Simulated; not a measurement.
# Pb2Ga4O8, PBE: a self-consistent calculation at fixed positions

Program: an electronic-structure code (development build), plane waves with its own PAW datasets. The cell is strained, with displaced atoms. It was generated, and needn't be a real material.

## Input

Lengths are in Å, energies in eV and positions fractional. Keys for the starting density, mixing and convergence are left out.

```yaml
crystal:
  lattice:
    - [2.764708, -0.101914, 4.555677]
    - [-0.150028, 8.688177, -0.09752]
    - [-2.603634, -0.007663, 4.652995]
  atoms:
    - { symbol: Pb, position: [0.061397, 0.260001, 0.960275] }
    - { symbol: Pb, position: [0.937293, 0.728633, 0.022048] }
    - { symbol: Ga, position: [0.302276, 0.044132, 0.384311] }
    - { symbol: Ga, position: [0.653841, 0.952008, 0.698306] }
    - { symbol: Ga, position: [0.646017, 0.534017, 0.71582] }
    - { symbol: Ga, position: [0.344074, 0.455204, 0.354367] }
    - { symbol: O, position: [0.338957, 0.066944, 0.031785] }
    - { symbol: O, position: [0.32684, 0.440941, 0.019668] }
    - { symbol: O, position: [0.03543, 0.993028, 0.655466] }
    - { symbol: O, position: [0.012133, 0.500854, 0.633661] }
    - { symbol: O, position: [0.616833, 0.831507, 0.380639] }
    - { symbol: O, position: [0.63023, 0.548324, 0.349847] }
    - { symbol: O, position: [0.64235, 0.756809, 0.877779] }
    - { symbol: O, position: [0.389376, 0.257568, 0.473568] }
kpoints:
  mp_grid: { grid: [4, 2, 4], shift: [0.5, 0.5, 0.0] }
magnetization:
  spin_polarized: false
scf:
  occupations: { method: fermi_dirac }
  lower_state_search: "off"
hamiltonian:
  pseudopotentials: { kind: paw }
  xc: pbe
basis:
  ecutwfc: 420
```

## Result

- Free energy: -43481.3682 eV per cell, -3105.8120 eV per atom (its zero depends on the PAW datasets)
- Energy extrapolated to zero smearing: -43481.3680 eV per cell
- Valence electrons: 128
- k-points at the start of the run: 16
- Spin: not polarised

Electrons near each atom are the smooth valence density's integral over a sphere (radii in Å: Pb 1.40, Ga 1.40, O 0.95). The spheres may overlap, only waves up to 11 Å⁻¹ are summed, and the values aren't ionic charges.

| Atom | Electrons |
|---|---|
| Pb 1 | 11.92 |
| Pb 2 | 12.20 |
| Ga 3 | 14.07 |
| Ga 4 | 12.34 |
| Ga 5 | 12.81 |
| Ga 6 | 14.09 |
| O 7 | 5.67 |
| O 8 | 5.77 |
| O 9 | 5.96 |
| O 10 | 5.81 |
| O 11 | 5.57 |
| O 12 | 5.80 |
| O 13 | 5.70 |
| O 14 | 5.67 |

Long-wave Fourier components of the smooth valence density, as the integral over the cell of the density times exp(-iG·r), in electrons:

| h k l | d, Å | Re | Im |
|---|---|---|---|
| 0 1 0 | 8.682 | -5.63 | 2.17 |
| 0 0 1 | 4.639 | -4.52 | 7.69 |
| 1 0 0 | 4.634 | -12.8 | -4.40 |
| 1 0 1 | 4.604 | -3.71 | 11.1 |
| 0 2 0 | 4.341 | 25.4 | 2.82 |
| 1 -1 0 | 4.161 | 33.8 | -1.38 |
| 0 1 1 | 4.123 | -8.88 | 6.50 |
| 1 -1 1 | 4.108 | -9.49 | 1.40 |
| 0 1 -1 | 4.061 | 4.31 | -0.24 |
| 1 1 1 | 4.029 | 1.65 | -1.68 |
| 1 1 0 | 4.019 | -28.9 | -5.38 |
| 1 -2 0 | 3.236 | -17.5 | -3.56 |
| 0 2 1 | 3.199 | -29.9 | 2.00 |
| 1 -2 1 | 3.196 | -37.8 | 0.30 |

This state isn't known to be the ground state.
